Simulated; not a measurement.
# Se6Li4Sn2Zr, r2SCAN: a self-consistent calculation at fixed positions

Program: an electronic-structure code (development build), plane waves with its own PAW datasets. The cell is a stack of two films. It was generated, and needn't be a real material.

## Input

Lengths are in Å, energies in eV and positions fractional. Keys for the starting density, mixing and convergence are left out.

```yaml
crystal:
  lattice:
    - [4.743525, -0.009887, -0.000738]
    - [-2.358239, -6.481522, -0.035048]
    - [-0.001648, 0.057847, 10.608436]
  atoms:
    - { symbol: Se, position: [0.675698, 0.30975, 0.131524] }
    - { symbol: Se, position: [0.392914, 0.685954, 0.384637] }
    - { symbol: Se, position: [0.175955, 0.017921, 0.153494] }
    - { symbol: Se, position: [0.907144, 0.403618, 0.428093] }
    - { symbol: Se, position: [0.445274, 0.565068, 0.090257] }
    - { symbol: Se, position: [0.176497, 0.984984, 0.360516] }
    - { symbol: Li, position: [0.99851, 0.56682, 0.950041] }
    - { symbol: Li, position: [0.650709, 0.755856, 0.761307] }
    - { symbol: Li, position: [0.154619, 0.946943, 0.887512] }
    - { symbol: Li, position: [0.402868, 0.33769, 0.81943] }
    - { symbol: Sn, position: [0.271888, 0.965684, 0.567429] }
    - { symbol: Sn, position: [0.801896, 0.18788, 0.682802] }
    - { symbol: Zr, position: [0.05765, 0.58684, 0.636467] }
kpoints:
  mp_grid: { grid: [4, 3, 2], shift: [0.0, 0.5, 0.5] }
magnetization:
  spin_polarized: false
scf:
  occupations: { method: cold, width: 0.0141 }
  lower_state_search: "off"
hamiltonian:
  pseudopotentials: { kind: paw }
  xc: r2scan
basis:
  ecutwfc: 500
```

## Result

- Free energy: -49958.1216 eV per cell, -3842.9324 eV per atom (its zero depends on the PAW datasets)
- Energy extrapolated to zero smearing: -49958.1215 eV per cell
- Valence electrons: 148
- k-points at the start of the run: 12
- Spin: not polarised

Electrons near each atom are the smooth valence density's integral over a sphere (radii in Å: Se 1.40, Li 1.40, Sn 1.40, Zr 1.40). The spheres may overlap, only waves up to 11 Å⁻¹ are summed, and the values aren't ionic charges.

| Atom | Electrons |
|---|---|
| Se 1 | 14.87 |
| Se 2 | 14.86 |
| Se 3 | 15.07 |
| Se 4 | 14.98 |
| Se 5 | 14.92 |
| Se 6 | 15.38 |
| Li 7 | 2.56 |
| Li 8 | 2.64 |
| Li 9 | 2.41 |
| Li 10 | 2.51 |
| Sn 11 | 12.61 |
| Sn 12 | 12.38 |
| Zr 13 | 10.17 |

Long-wave Fourier components of the smooth valence density, as its integral over the cell times exp(-iG·r), in electrons:

| h k l | d, Å | Re | Im |
|---|---|---|---|
| 0 0 1 | 10.608 | -21.7 | -27.1 |
| 0 1 0 | 6.486 | -0.81 | -4.12 |
| 0 1 -1 | 5.561 | -10.6 | -8.03 |
| 0 1 1 | 5.507 | -6.78 | -8.98 |
| 0 0 2 | 5.304 | 4.51 | -21.6 |
| 1 0 0 | 4.461 | 4.27 | -21.7 |
| 1 -1 0 | 4.449 | -21.4 | -18.1 |
| 0 1 -2 | 4.128 | 2.98 | 8.37 |
| 1 0 -1 | 4.118 | -3.06 | -0.27 |
| 1 -1 1 | 4.108 | 16.2 | -14.0 |
| 1 0 1 | 4.106 | -35.8 | 20.1 |
| 1 -1 -1 | 4.098 | 39.9 | 8.75 |
| 0 1 2 | 4.084 | -31.1 | 6.21 |
| 0 0 3 | 3.536 | 2.07 | -39.0 |

This state isn't known to be the ground state.
